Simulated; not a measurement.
# In, r2SCAN: a self-consistent calculation at fixed positions

Program: an electronic-structure code (development build), plane waves with its own PAW datasets. The system is an isolated atom, molecule or cluster in a periodic box.

## Input

Lengths are in Å, energies in eV and positions fractional. Keys for the starting density, mixing and convergence are left out.

```yaml
crystal:
  lattice:
    - [8.639761, 0.0, 0.0]
    - [0.0, 10.903605, 0.0]
    - [0.0, 0.0, 10.748138]
  atoms:
    - { symbol: In, position: [0.408764, 0.953753, 0.815023] }
kpoints:
  mp_grid: { grid: [1, 1, 1], shift: [0.0, 0.0, 0.0] }
magnetization:
  spin_polarized: false
scf:
  occupations: { method: fermi_dirac, width: 0.0195 }
  lower_state_search: "off"
hamiltonian:
  pseudopotentials: { kind: paw }
  xc: r2scan
basis:
  ecutwfc: 500
```

## Result

- Free energy: -5608.9899 eV per cell, -5608.9899 eV per atom (its zero depends on the PAW datasets)
- Energy extrapolated to zero smearing: -5608.9680 eV per cell
- Valence electrons: 13
- k-points at the start of the run: 1
- Spin: not polarised

Electrons near each atom are the smooth valence density's integral over a sphere (radii in Å: In 1.40). The spheres may overlap, only waves up to 11 Å⁻¹ are summed, and the values aren't ionic charges.

| Atom | Electrons |
|---|---|
| In 1 | 11.23 |

Long-wave Fourier components of the smooth valence density, as its integral over the cell times exp(-iG·r), in electrons:

| h k l | d, Å | Re | Im |
|---|---|---|---|
| 0 1 0 | 10.904 | 11.7 | 3.51 |
| 0 0 1 | 10.748 | 4.86 | 11.2 |
| 1 0 0 | 8.640 | -10.1 | -6.53 |
| 0 1 1 | 7.654 | 1.36 | 11.5 |
| 0 1 -1 | 7.654 | 7.46 | -8.87 |
| 1 1 0 | 6.772 | -7.42 | -8.68 |
| 1 -1 0 | 6.772 | -11.0 | -3.18 |
| 1 0 1 | 6.734 | 1.87 | -11.2 |
| 1 0 -1 | 6.734 | -9.48 | 6.33 |
| 1 1 1 | 5.729 | 4.77 | -9.74 |
| 1 1 -1 | 5.729 | -10.4 | 3.19 |
| 1 -1 1 | 5.729 | -1.36 | -10.8 |
| 1 -1 -1 | 5.729 | -6.92 | 8.36 |
| 0 2 0 | 5.452 | 8.81 | 5.78 |

This state isn't known to be the ground state.
